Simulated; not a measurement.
# CaAs4Cu2, r2SCAN: a self-consistent calculation at fixed positions

Program: an electronic-structure code (development build), plane waves with its own PAW datasets. The cell is a crystal's, with a point defect. It was generated, and needn't be a real material.

## Input

Lengths are in Å, energies in eV and positions fractional. Keys for the starting density, mixing and convergence are left out.

```yaml
crystal:
  lattice:
    - [3.716742, -0.026408, 0.055037]
    - [-0.026408, 3.856898, 0.028095]
    - [0.139873, 0.071401, 9.957527]
  atoms:
    - { symbol: Ca, position: [0.809956, 0.713876, 0.754146] }
    - { symbol: As, position: [0.790468, 0.298495, 0.014478] }
    - { symbol: As, position: [0.222973, 0.815113, 0.007424] }
    - { symbol: As, position: [0.728857, 0.703407, 0.334899] }
    - { symbol: As, position: [0.263212, 0.257577, 0.674925] }
    - { symbol: Cu, position: [0.73947, 0.182342, 0.497076] }
    - { symbol: Cu, position: [0.298051, 0.757988, 0.504844] }
kpoints:
  mp_grid: { grid: [5, 5, 2], shift: [0.0, 0.0, 0.0] }
magnetization:
  spin_polarized: false
scf:
  occupations: { method: fermi_dirac, width: 0.0266 }
  lower_state_search: "off"
hamiltonian:
  pseudopotentials: { kind: paw }
  xc: r2scan
basis:
  ecutwfc: 500
```

## Result

- Free energy: -34542.5974 eV per cell, -4934.6568 eV per atom (its zero depends on the PAW datasets)
- Energy extrapolated to zero smearing: -34542.5904 eV per cell
- Valence electrons: 108
- k-points at the start of the run: 26
- Spin: not polarised

Electrons near each atom are the smooth valence density's integral over a sphere (radii in Å: Ca 1.40, As 1.40, Cu 1.40). The spheres may overlap, only waves up to 11 Å⁻¹ are summed, and the values aren't ionic charges.

| Atom | Electrons |
|---|---|
| Ca 1 | 8.68 |
| As 2 | 13.97 |
| As 3 | 13.99 |
| As 4 | 13.89 |
| As 5 | 14.35 |
| Cu 6 | 18.67 |
| Cu 7 | 18.74 |

Long-wave Fourier components of the smooth valence density, as its integral over the cell times exp(-iG·r), in electrons:

| h k l | d, Å | Re | Im |
|---|---|---|---|
| 0 0 1 | 9.954 | -21.9 | 7.98 |
| 0 0 2 | 4.977 | 37.7 | -2.71 |
| 0 1 0 | 3.856 | 3.14 | 6.93 |
| 1 0 0 | 3.715 | -1.01 | 6.40 |
| 0 1 1 | 3.614 | 7.34 | -1.09 |
| 0 1 -1 | 3.578 | -15.9 | -2.72 |
| 1 0 1 | 3.514 | 26.0 | 1.05 |
| 1 0 -1 | 3.448 | -2.98 | -3.56 |
| 0 0 3 | 3.318 | 11.3 | -11.8 |
| 0 1 2 | 3.070 | -5.71 | -5.04 |
| 0 1 -2 | 3.027 | 27.2 | -1.27 |
| 1 0 2 | 3.019 | -19.8 | -4.49 |
| 1 0 -2 | 2.937 | 15.2 | -2.88 |
| 1 -1 0 | 2.695 | -20.7 | -1.94 |

This state isn't known to be the ground state.
